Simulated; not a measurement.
# O4Ir2Cs2Na4, r2SCAN: a self-consistent calculation at fixed positions

Program: an electronic-structure code (development build), plane waves with its own PAW datasets. The cell is a known structure type with other elements put in, at an estimated volume. It was generated, and needn't be a real material.

## Input

Lengths are in Å, energies in eV and positions fractional. Keys for the starting density, mixing and convergence are left out.

```yaml
crystal:
  lattice:
    - [9.770027, 0.0, 0.0]
    - [0.0, 5.50157, 0.0]
    - [0.0, 0.0, 4.02154]
  atoms:
    - { symbol: O, position: [0.6563, 0.2745, 0.5] }
    - { symbol: O, position: [0.3437, 0.7255, 0.5] }
    - { symbol: O, position: [0.1563, 0.2255, 0.0] }
    - { symbol: O, position: [0.8437, 0.7745, 0.0] }
    - { symbol: Ir, position: [0.5, 0.5, 0.5] }
    - { symbol: Ir, position: [0.0, 0.0, 0.0] }
    - { symbol: Cs, position: [0.5, 0.0, 0.0] }
    - { symbol: Cs, position: [0.0, 0.5, 0.5] }
    - { symbol: Na, position: [0.73, 0.4211, 0.0] }
    - { symbol: Na, position: [0.27, 0.5789, 0.0] }
    - { symbol: Na, position: [0.23, 0.0789, 0.5] }
    - { symbol: Na, position: [0.77, 0.9211, 0.5] }
kpoints:
  mp_grid: { grid: [2, 3, 5], shift: [0.0, 0.0, 0.0] }
magnetization:
  spin_polarized: false
scf:
  occupations: { method: gaussian, width: 0.0206 }
  lower_state_search: "off"
hamiltonian:
  pseudopotentials: { kind: paw }
  xc: r2scan
basis:
  ecutwfc: 500
```

## Result

- Free energy: -43497.5719 eV per cell, -3624.7977 eV per atom (its zero depends on the PAW datasets)
- Energy extrapolated to zero smearing: -43497.5670 eV per cell
- Valence electrons: 112
- k-points at the start of the run: 12
- Spin: not polarised

Electrons near each atom are the smooth valence density's integral over a sphere (radii in Å: O 0.95, Ir 1.40, Cs 1.40, Na 1.40). The spheres may overlap, only waves up to 11 Å⁻¹ are summed, and the values aren't ionic charges.

| Atom | Electrons |
|---|---|
| O 1 | 5.66 |
| O 2 | 5.66 |
| O 3 | 5.66 |
| O 4 | 5.66 |
| Ir 5 | 16.04 |
| Ir 6 | 16.04 |
| Cs 7 | 6.77 |
| Cs 8 | 6.77 |
| Na 9 | 8.48 |
| Na 10 | 8.48 |
| Na 11 | 8.48 |
| Na 12 | 8.48 |

Long-wave Fourier components of the smooth valence density, as its integral over the cell times exp(-iG·r), in electrons:

| h k l | d, Å | Re | Im |
|---|---|---|---|
| 2 0 0 | 4.885 | 0.56 | 0.00 |
| 1 1 0 | 4.794 | 21.4 | 0.00 |
| 1 -1 0 | 4.794 | 21.4 | 0.00 |
| 1 0 1 | 3.719 | 22.6 | 0.00 |
| 1 0 -1 | 3.719 | 22.6 | 0.00 |
| 2 1 0 | 3.653 | -21.5 | 0.00 |
| 2 -1 0 | 3.653 | 21.5 | 0.00 |
| 0 1 1 | 3.247 | 6.71 | 0.00 |
| 0 1 -1 | 3.247 | 6.71 | 0.00 |
| 1 1 1 | 3.081 | -2.36 | 0.00 |
| 1 1 -1 | 3.081 | -2.36 | 0.00 |
| 1 -1 1 | 3.081 | 2.36 | 0.00 |
| 1 -1 -1 | 3.081 | 2.36 | 0.00 |
| 3 1 0 | 2.803 | 2.65 | 0.00 |

This state isn't known to be the ground state.
